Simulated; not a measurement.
# O6Cu3LuBa2, r2SCAN: a self-consistent calculation at fixed positions

Program: an electronic-structure code (development build), plane waves with its own PAW datasets. The cell is a slab in vacuum. It was generated, and needn't be a real material.

## Input

Lengths are in Å, energies in eV and positions fractional. Keys for the starting density, mixing and convergence are left out.

```yaml
crystal:
  lattice:
    - [11.788355, 0.0, 0.0]
    - [-0.029312, 5.69182, 0.0]
    - [0.0, 0.0, 18.71905682]
  atoms:
    - { symbol: O, position: [0.155498, 0.847113, 0.46192981] }
    - { symbol: O, position: [0.857956, 0.882068, 0.46204202] }
    - { symbol: Cu, position: [0.36673, 0.86022, 0.45790994] }
    - { symbol: Cu, position: [0.635304, 0.859973, 0.45408271] }
    - { symbol: Lu, position: [0.491681, 0.388716, 0.4668264] }
    - { symbol: Ba, position: [0.193904, 0.381083, 0.46525278] }
    - { symbol: Ba, position: [0.807189, 0.364457, 0.45751586] }
    - { symbol: Cu, position: [0.991823, 0.866698, 0.46231713] }
    - { symbol: O, position: [0.374306, 0.61877, 0.5320103] }
    - { symbol: O, position: [0.387595, 0.125052, 0.54591729] }
    - { symbol: O, position: [0.626387, 0.575506, 0.52850549] }
    - { symbol: O, position: [0.618615, 0.092234, 0.53227797] }
kpoints:
  mp_grid: { grid: [2, 3, 1], shift: [0.0, 0.5, 0.0] }
magnetization:
  spin_polarized: false
scf:
  occupations: { method: fermi_dirac }
  lower_state_search: "off"
hamiltonian:
  pseudopotentials: { kind: paw }
  xc: r2scan
efield:
  axis: 3
  dipole_correction: true
  amplitude: -0.272
basis:
  ecutwfc: 500
```

## Result

- Free energy: -49969.2981 eV per cell, -4164.1082 eV per atom (its zero depends on the PAW datasets)
- Energy extrapolated to zero smearing: -49969.1063 eV per cell
- Valence electrons: 138
- k-points at the start of the run: 4
- Spin: not polarised

Electrons near each atom are the smooth valence density's integral over a sphere (radii in Å: O 0.95, Cu 1.40, Lu 1.40, Ba 1.40). The spheres may overlap, only waves up to 11 Å⁻¹ are summed, and the values aren't ionic charges.

| Atom | Electrons |
|---|---|
| O 1 | 5.52 |
| O 2 | 5.75 |
| Cu 3 | 18.27 |
| Cu 4 | 18.27 |
| Lu 5 | 22.82 |
| Ba 6 | 7.31 |
| Ba 7 | 7.29 |
| Cu 8 | 19.65 |
| O 9 | 5.48 |
| O 10 | 5.34 |
| O 11 | 5.46 |
| O 12 | 5.38 |

Long-wave Fourier components of the smooth valence density, as its integral over the cell times exp(-iG·r), in electrons:

| h k l | d, Å | Re | Im |
|---|---|---|---|
| 0 0 1 | 18.719 | -132 | -21.6 |
| 1 0 0 | 11.788 | -34.4 | -0.32 |
| 1 0 1 | 9.975 | 34.1 | 0.54 |
| 1 0 -1 | 9.975 | 32.2 | 0.23 |
| 0 0 2 | 9.360 | 116 | 40.3 |
| 1 0 2 | 7.330 | -31.3 | -0.88 |
| 1 0 -2 | 7.330 | -27.9 | -0.22 |
| 0 0 3 | 6.240 | -93.1 | -54.0 |
| 2 0 0 | 5.894 | 22.3 | 4.39 |
| 0 1 0 | 5.692 | 15.0 | 24.3 |
| 2 0 1 | 5.622 | -21.6 | -8.08 |
| 2 0 -1 | 5.622 | -22.0 | -0.26 |
| 1 0 3 | 5.515 | 26.2 | 1.32 |
| 1 0 -3 | 5.515 | 22.3 | 0.18 |

This state isn't known to be the ground state.
